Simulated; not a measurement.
# CoCl2, PBE: a self-consistent calculation at fixed positions

Program: an electronic-structure code (development build), plane waves with its own PAW datasets. The cell is a known structure type with other elements put in, at an estimated volume. It was generated, and needn't be a real material.

## Input

Lengths are in Å, energies in eV and positions fractional. Keys for the starting density, mixing and convergence are left out.

```yaml
crystal:
  lattice:
    - [3.19453006, 1.8651295, 0.0]
    - [3.19453006, -1.8651295, 0.0]
    - [0.82843526, 0.0, -5.89461522]
  atoms:
    - { symbol: Co, position: [0.363, 0.363, 0.8], spin: 3, spin_axis: [1.0, 0.0, 0.0] }
    - { symbol: Cl, position: [0.727, 0.727, 0.55] }
    - { symbol: Cl, position: [0.0, 0.0, 0.0] }
kpoints:
  mp_grid: { grid: [6, 6, 3], shift: [0.5, 0.5, 0.0] }
magnetization:
  noncollinear: true
  spin_orbit: false
  spin_spiral: { q: [-0.026, -0.132, 0.269] }
scf:
  occupations: { method: cold, width: 0.1794 }
hamiltonian:
  pseudopotentials: { kind: paw }
  xc: pbe
basis:
  ecutwfc: 420
```

## Result

- Free energy: -7286.7073 eV per cell, -2428.9024 eV per atom (its zero depends on the PAW datasets)
- Energy extrapolated to zero smearing: -7286.7073 eV per cell
- Valence electrons: 31
- k-points at the start of the run: 54
- Spin: spinor wavefunctions

Electrons near each atom are the smooth valence density's integral over a sphere (radii in Å: Co 1.39, Cl 1.28). The spheres may overlap, only waves up to 11 Å⁻¹ are summed, and the values aren't ionic charges. The spin moments are the program's own, under a smooth weight round each atom that overlaps its neighbours', so an atom can show some of a neighbour's spin and they needn't add up to the total. Each is in the spiral's frame at its atom.

| Atom | Electrons | Spin moment (x, y, z), μB |
|---|---|---|
| Co 1 | 16.00 | 2.44, 0.00, 0.00 |
| Cl 2 | 6.17 | 0.14, 0.07, 0.00 |
| Cl 3 | 6.23 | 0.16, -0.06, 0.00 |

Long-wave Fourier components of the smooth valence density, as its integral over the cell times exp(-iG·r), in electrons:

| h k l | d, Å | Re | Im |
|---|---|---|---|
| 0 0 1 | 5.895 | 4.97 | 16.4 |
| 0 1 0 | 3.213 | -5.07 | -5.92 |
| 1 0 0 | 3.213 | -5.07 | -5.92 |
| 1 1 0 | 3.163 | -1.75 | 11.5 |
| 1 1 1 | 2.965 | -5.32 | 1.93 |
| 0 0 2 | 2.947 | -3.91 | 5.31 |
| 0 1 1 | 2.909 | 9.10 | -13.7 |
| 1 0 1 | 2.909 | 9.10 | -13.7 |
| 0 1 -1 | 2.741 | -6.55 | 1.84 |
| 1 0 -1 | 2.741 | -6.55 | 1.84 |
| 1 1 -1 | 2.639 | 15.5 | 6.82 |
| 1 1 2 | 2.324 | -4.82 | -8.77 |
| 0 1 2 | 2.253 | 13.2 | 4.18 |
| 1 0 2 | 2.253 | 13.2 | 4.18 |

This state isn't known to be the ground state.
